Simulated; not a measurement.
# Cd6P4, r2SCAN: a self-consistent calculation at fixed positions

Program: an electronic-structure code (development build), plane waves with its own PAW datasets. The cell is strained, with displaced atoms. It was generated, and needn't be a real material.

## Input

Lengths are in Å, energies in eV and positions fractional. Keys for the starting density, mixing and convergence are left out.

```yaml
crystal:
  lattice:
    - [5.834854, 0.186413, -0.025545]
    - [0.186413, 5.892833, 0.104876]
    - [-0.025545, 0.104876, 5.916584]
  atoms:
    - { symbol: Cd, position: [0.997045, 0.494399, 0.491486] }
    - { symbol: Cd, position: [0.994643, 0.51777, 0.992491] }
    - { symbol: Cd, position: [0.498582, 0.998341, 0.50894] }
    - { symbol: Cd, position: [0.996497, 0.999778, 0.49992] }
    - { symbol: Cd, position: [0.482837, 0.001512, 0.002148] }
    - { symbol: Cd, position: [0.503716, 0.499149, 0.002189] }
    - { symbol: P, position: [0.24287, 0.258037, 0.246288] }
    - { symbol: P, position: [0.248621, 0.741283, 0.75518] }
    - { symbol: P, position: [0.744633, 0.76157, 0.255018] }
    - { symbol: P, position: [0.749064, 0.244928, 0.738913] }
kpoints:
  mp_grid: { grid: [3, 3, 3], shift: [0.5, 0.5, 0.0] }
magnetization:
  spin_polarized: false
scf:
  occupations: { method: methfessel_paxton, width: 0.0251 }
  lower_state_search: "off"
hamiltonian:
  pseudopotentials: { kind: paw }
  xc: r2scan
basis:
  ecutwfc: 500
```

## Result

- Free energy: -52643.6603 eV per cell, -5264.3660 eV per atom (its zero depends on the PAW datasets)
- Energy extrapolated to zero smearing: -52643.6603 eV per cell
- Valence electrons: 140
- k-points at the start of the run: 14
- Spin: not polarised

Electrons near each atom are the smooth valence density's integral over a sphere (radii in Å: Cd 1.40, P 1.39). The spheres may overlap, only waves up to 11 Å⁻¹ are summed, and the values aren't ionic charges.

| Atom | Electrons |
|---|---|
| Cd 1 | 18.97 |
| Cd 2 | 18.95 |
| Cd 3 | 18.95 |
| Cd 4 | 18.97 |
| Cd 5 | 18.94 |
| Cd 6 | 18.94 |
| P 7 | 4.83 |
| P 8 | 4.81 |
| P 9 | 4.82 |
| P 10 | 4.71 |

Long-wave Fourier components of the smooth valence density, as its integral over the cell times exp(-iG·r), in electrons:

| h k l | d, Å | Re | Im |
|---|---|---|---|
| 0 0 1 | 5.913 | -0.15 | 0.39 |
| 0 1 0 | 5.881 | 0.12 | 1.27 |
| 1 0 0 | 5.826 | 0.14 | -0.32 |
| 1 1 0 | 4.277 | -31.9 | -0.95 |
| 0 1 1 | 4.247 | -32.0 | 2.94 |
| 1 0 -1 | 4.172 | -31.6 | -1.21 |
| 1 0 1 | 4.129 | -31.5 | -2.38 |
| 0 1 -1 | 4.097 | -31.2 | 1.19 |
| 1 -1 0 | 4.013 | -30.9 | -3.13 |
| 1 1 1 | 3.497 | -0.25 | 9.25 |
| 1 1 -1 | 3.436 | 0.23 | -8.64 |
| 1 -1 -1 | 3.370 | -0.10 | 5.17 |
| 1 -1 1 | 3.273 | 0.64 | -14.1 |
| 0 0 2 | 2.957 | 72.7 | 0.37 |

This state isn't known to be the ground state.
